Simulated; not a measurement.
# Bi2S4Cd2Cl2, a composed functional: a self-consistent calculation at fixed positions

Program: an electronic-structure code (development build), plane waves with its own PAW datasets. The cell is a crystal's, with a point defect. It was generated, and needn't be a real material.

## Input

Lengths are in Å, energies in eV and positions fractional. Keys for the starting density, mixing and convergence are left out.

```yaml
crystal:
  lattice:
    - [0.010053, 3.927291, 0.016]
    - [6.341789, -1.947387, -0.011452]
    - [0.18016, -0.037765, -9.293214]
  atoms:
    - { symbol: Bi, position: [0.295615, 0.576099, 0.295002] }
    - { symbol: Bi, position: [0.729119, 0.44333, 0.686585] }
    - { symbol: S, position: [0.986605, 0.992645, 0.49566] }
    - { symbol: Cd, position: [0.999675, 0.980412, 0.999926] }
    - { symbol: Cl, position: [0.648731, 0.282317, 0.066785] }
    - { symbol: Cl, position: [0.375601, 0.714473, 0.939503] }
    - { symbol: S, position: [0.909523, 0.828077, 0.251685] }
    - { symbol: S, position: [0.065971, 0.159252, 0.744971] }
    - { symbol: S, position: [0.364183, 0.742807, 0.545914] }
    - { symbol: Cd, position: [0.669532, 0.297835, 0.451767] }
kpoints:
  mp_grid: { grid: [5, 3, 2], shift: [0.0, 0.5, 0.0] }
magnetization:
  spin_polarized: false
scf:
  occupations: { method: cold, width: 0.0278 }
  lower_state_search: "off"
hamiltonian:
  pseudopotentials: { kind: paw }
  xc:
    exchange: { pbe: { weight: 1.0, kappa: 1.194, mu: 0.245 } }
    correlation: pbe
basis:
  ecutwfc: 420
```

## Result

- Free energy: -47281.9363 eV per cell, -4728.1936 eV per atom (its zero depends on the PAW datasets)
- Energy extrapolated to zero smearing: -47281.9362 eV per cell
- Valence electrons: 108
- k-points at the start of the run: 16
- Spin: not polarised

Electrons near each atom are the smooth valence density's integral over a sphere (radii in Å: Bi 1.40, S 1.32, Cd 1.40, Cl 1.28). The spheres may overlap, only waves up to 11 Å⁻¹ are summed, and the values aren't ionic charges.

| Atom | Electrons |
|---|---|
| Bi 1 | 12.84 |
| Bi 2 | 12.87 |
| S 3 | 5.16 |
| Cd 4 | 18.62 |
| Cl 5 | 6.18 |
| Cl 6 | 6.21 |
| S 7 | 5.39 |
| S 8 | 5.27 |
| S 9 | 5.27 |
| Cd 10 | 18.98 |

Long-wave Fourier components of the smooth valence density, as the integral over the cell of the density times exp(-iG·r), in electrons:

| h k l | d, Å | Re | Im |
|---|---|---|---|
| 0 0 1 | 9.293 | -7.31 | -4.94 |
| 0 1 0 | 6.346 | -3.32 | -8.21 |
| 0 1 1 | 5.290 | 28.8 | 14.9 |
| 0 1 -1 | 5.192 | 16.2 | 11.9 |
| 0 0 2 | 4.646 | 20.0 | 4.88 |
| 0 1 2 | 3.785 | 22.0 | -8.79 |
| 1 0 0 | 3.757 | 5.24 | 12.3 |
| 1 -1 0 | 3.746 | 2.04 | -9.48 |
| 0 1 -2 | 3.714 | 24.2 | -7.80 |
| 1 -1 -1 | 3.491 | 12.9 | 5.21 |
| 1 0 -1 | 3.486 | 22.8 | -13.7 |
| 1 0 1 | 3.481 | 9.73 | -7.94 |
| 1 -1 1 | 3.458 | 26.5 | 9.64 |
| 0 2 0 | 3.173 | 3.35 | 9.50 |

This state isn't known to be the ground state.
